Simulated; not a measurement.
# As2Ag3K3, PBE: a self-consistent calculation at fixed positions

Program: an electronic-structure code (development build), plane waves with its own PAW datasets. The cell is a known structure type with other elements put in, at an estimated volume. It was generated, and needn't be a real material.

## Input

Lengths are in Å, energies in eV and positions fractional. Keys for the starting density, mixing and convergence are left out.

```yaml
crystal:
  lattice:
    - [2.980621, 5.162582, 0.0]
    - [-2.980621, 5.162582, 0.0]
    - [0.0, -3.441721, 6.923514]
  atoms:
    - { symbol: As, position: [0.7434, 0.7434, 0.2302] }
    - { symbol: As, position: [0.2566, 0.2566, 0.7698] }
    - { symbol: Ag, position: [0.5, 0.5, 0.0] }
    - { symbol: Ag, position: [0.0, 0.5, 0.0] }
    - { symbol: Ag, position: [0.5, 0.0, 0.0] }
    - { symbol: K, position: [0.5, 0.5, 0.5] }
    - { symbol: K, position: [0.0925, 0.0925, 0.2775] }
    - { symbol: K, position: [0.9075, 0.9075, 0.7225] }
kpoints:
  mp_grid: { grid: [4, 4, 3], shift: [0.5, 0.5, 0.0] }
magnetization:
  spin_polarized: false
scf:
  occupations: { method: fermi_dirac, width: 0.06 }
  lower_state_search: "off"
hamiltonian:
  pseudopotentials: { kind: paw }
  xc: pbe
basis:
  ecutwfc: 420
```

## Result

- Free energy: -37099.0809 eV per cell, -4637.3851 eV per atom (its zero depends on the PAW datasets)
- Energy extrapolated to zero smearing: -37099.0809 eV per cell
- Valence electrons: 114
- k-points at the start of the run: 16
- Spin: not polarised

Electrons near each atom are the smooth valence density's integral over a sphere (radii in Å: As 1.40, Ag 1.40, K 1.40). The spheres may overlap, only waves up to 11 Å⁻¹ are summed, and the values aren't ionic charges.

| Atom | Electrons |
|---|---|
| As 1 | 14.46 |
| As 2 | 14.46 |
| Ag 3 | 18.34 |
| Ag 4 | 18.33 |
| Ag 5 | 18.33 |
| K 6 | 7.80 |
| K 7 | 7.85 |
| K 8 | 7.85 |

Long-wave Fourier components of the smooth valence density, as its integral over the cell times exp(-iG·r), in electrons:

| h k l | d, Å | Re | Im |
|---|---|---|---|
| 0 0 1 | 6.923 | 45.4 | 0.00 |
| 1 0 0 | 5.010 | -12.5 | 0.00 |
| 1 1 -1 | 5.010 | -12.5 | 0.00 |
| 0 1 0 | 5.010 | -12.5 | 0.00 |
| 1 0 -1 | 4.623 | -28.9 | 0.00 |
| 0 1 -1 | 4.623 | -28.9 | 0.00 |
| 1 1 0 | 4.623 | -28.9 | 0.00 |
| 1 1 -2 | 3.661 | 5.95 | 0.00 |
| 0 1 1 | 3.661 | 5.95 | 0.00 |
| 1 0 1 | 3.661 | 5.95 | 0.00 |
| 0 0 2 | 3.462 | 14.9 | 0.00 |
| 0 1 -2 | 3.236 | -33.3 | 0.00 |
| 1 0 -2 | 3.236 | -33.3 | 0.00 |
| 1 1 1 | 3.236 | -33.3 | 0.00 |

This state isn't known to be the ground state.
